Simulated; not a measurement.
# ThGe2Pd2, r2SCAN: a self-consistent calculation at fixed positions

Program: an electronic-structure code (development build), plane waves with its own PAW datasets. The cell is a known structure type with other elements put in, at an estimated volume. It was generated, and needn't be a real material.

## Input

Lengths are in Å, energies in eV and positions fractional. Keys for the starting density, mixing and convergence are left out.

```yaml
crystal:
  lattice:
    - [0.0, 4.475626, 0.0]
    - [4.475626, 0.0, 0.0]
    - [2.237813, 2.237813, -5.224054]
  atoms:
    - { symbol: Th, position: [0.0, 0.0, 0.0] }
    - { symbol: Ge, position: [0.375, 0.375, 0.25] }
    - { symbol: Ge, position: [0.625, 0.625, 0.75] }
    - { symbol: Pd, position: [0.75, 0.25, 0.5] }
    - { symbol: Pd, position: [0.25, 0.75, 0.5] }
kpoints:
  mp_grid: { grid: [5, 5, 4], shift: [0.5, 0.5, 0.0] }
magnetization:
  spin_polarized: false
scf:
  occupations: { method: gaussian, width: 0.0225 }
  lower_state_search: "off"
hamiltonian:
  pseudopotentials: { kind: paw }
  xc: r2scan
basis:
  ecutwfc: 500
```

## Result

- Free energy: -35825.7200 eV per cell, -7165.1440 eV per atom (its zero depends on the PAW datasets)
- Energy extrapolated to zero smearing: -35825.7196 eV per cell
- Valence electrons: 76
- k-points at the start of the run: 33
- Spin: not polarised

Electrons near each atom are the smooth valence density's integral over a sphere (radii in Å: Th 1.40, Ge 1.40, Pd 1.40). The spheres may overlap, only waves up to 11 Å⁻¹ are summed, and the values aren't ionic charges.

| Atom | Electrons |
|---|---|
| Th 1 | 8.27 |
| Ge 2 | 13.03 |
| Ge 3 | 13.03 |
| Pd 4 | 17.41 |
| Pd 5 | 17.41 |

Long-wave Fourier components of the smooth valence density, as its integral over the cell times exp(-iG·r), in electrons:

| h k l | d, Å | Re | Im |
|---|---|---|---|
| 0 0 1 | 5.224 | -23.1 | 0.00 |
| 0 1 0 | 4.114 | -9.78 | 0.00 |
| 0 1 1 | 4.114 | -9.78 | 0.00 |
| 1 0 0 | 4.114 | -9.78 | 0.00 |
| 1 0 1 | 4.114 | -9.78 | 0.00 |
| 1 1 1 | 3.165 | -0.39 | 0.00 |
| 1 -1 0 | 3.165 | -0.38 | 0.00 |
| 0 1 2 | 2.749 | 16.0 | 0.00 |
| 0 1 -1 | 2.749 | 16.0 | 0.00 |
| 1 0 2 | 2.749 | 16.0 | 0.00 |
| 1 0 -1 | 2.749 | 16.0 | 0.00 |
| 1 1 0 | 2.707 | 24.3 | 0.00 |
| 1 1 2 | 2.707 | 24.3 | 0.00 |
| 1 -1 1 | 2.707 | 24.3 | 0.00 |

This state isn't known to be the ground state.
